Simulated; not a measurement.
# F6CoPt, PBE +U: a self-consistent calculation at fixed positions

Program: an electronic-structure code (development build), plane waves with its own PAW datasets. The cell is a known structure type with other elements put in, at an estimated volume. It was generated, and needn't be a real material.

## Input

Lengths are in Å, energies in eV and positions fractional. Keys for the starting density, mixing and convergence are left out.

```yaml
crystal:
  lattice:
    - [4.860958, 0.0, 0.0]
    - [-2.430479, 1.403238, 4.629526]
    - [2.430479, -4.209715, 0.0]
  atoms:
    - { symbol: F, position: [0.248, 0.787, 0.915] }
    - { symbol: F, position: [0.915, 0.787, 0.624] }
    - { symbol: F, position: [0.624, 0.787, 0.248] }
    - { symbol: F, position: [0.752, 0.213, 0.085] }
    - { symbol: F, position: [0.085, 0.213, 0.376] }
    - { symbol: F, position: [0.376, 0.213, 0.752] }
    - { symbol: Co, position: [0.5, 0.5, 0.5], spin: 3.0 }
    - { symbol: Pt, position: [0.0, 0.0, 0.0] }
kpoints:
  mp_grid: { grid: [5, 4, 5], shift: [0.5, 0.5, 0.5] }
magnetization:
  spin_polarized: true
scf:
  occupations: { method: fermi_dirac }
hamiltonian:
  pseudopotentials: { kind: paw }
  xc: pbe
  hubbard:
    sites: [{ species: Co, l: d, u_eff: 6.82 }]
    projectors: all-electron-ortho-atomic
basis:
  ecutwfc: 420
```

## Result

- Free energy: -22491.7556 eV per cell, -2811.4694 eV per atom (its zero depends on the PAW datasets)
- Energy extrapolated to zero smearing: -22491.7556 eV per cell
- Valence electrons: 77
- k-points at the start of the run: 50
- Spin: collinear
- Total spin moment of the cell: about 3.0 μB

Electrons near each atom are the smooth valence density's integral over a sphere (radii in Å: F 0.96, Co 1.39, Pt 1.40). The spheres may overlap, only waves up to 11 Å⁻¹ are summed, and the values aren't ionic charges. The spin moments are the program's own, from other spheres that don't overlap.

| Atom | Electrons | Spin moment, μB |
|---|---|---|
| F 1 | 6.84 | 0.02 |
| F 2 | 6.84 | 0.02 |
| F 3 | 6.84 | 0.02 |
| F 4 | 6.84 | 0.02 |
| F 5 | 6.84 | 0.02 |
| F 6 | 6.84 | 0.02 |
| Co 7 | 16.03 | 2.68 |
| Pt 8 | 19.10 | 0.01 |

Eigenvalues of the Hubbard occupation matrices (spin up; spin down):

- Co 7 3d: 1.00 1.00 1.00 1.00 1.00; 0.03 0.06 0.06 1.00 1.00

Long-wave Fourier components of the smooth valence density, as its integral over the cell times exp(-iG·r), in electrons:

| h k l | d, Å | Re | Im |
|---|---|---|---|
| 0 1 0 | 4.630 | 8.32 | 0.00 |
| 1 -1 1 | 4.029 | 1.17 | 0.00 |
| 0 0 1 | 4.029 | 1.17 | 0.00 |
| 1 0 0 | 4.029 | 1.17 | 0.00 |
| 0 1 -1 | 3.600 | 28.3 | 0.00 |
| 1 0 1 | 3.600 | 28.3 | 0.00 |
| 1 -1 0 | 3.600 | 28.3 | 0.00 |
| 1 1 0 | 2.679 | 19.4 | 0.00 |
| 0 1 1 | 2.679 | 19.4 | 0.00 |
| 1 -2 1 | 2.679 | 19.4 | 0.00 |
| 1 0 -1 | 2.430 | 5.65 | 0.00 |
| 1 -1 2 | 2.430 | 5.65 | 0.00 |
| 2 -1 1 | 2.430 | 5.65 | 0.00 |
| 0 2 -1 | 2.318 | -3.21 | 0.00 |

This state isn't known to be the ground state.
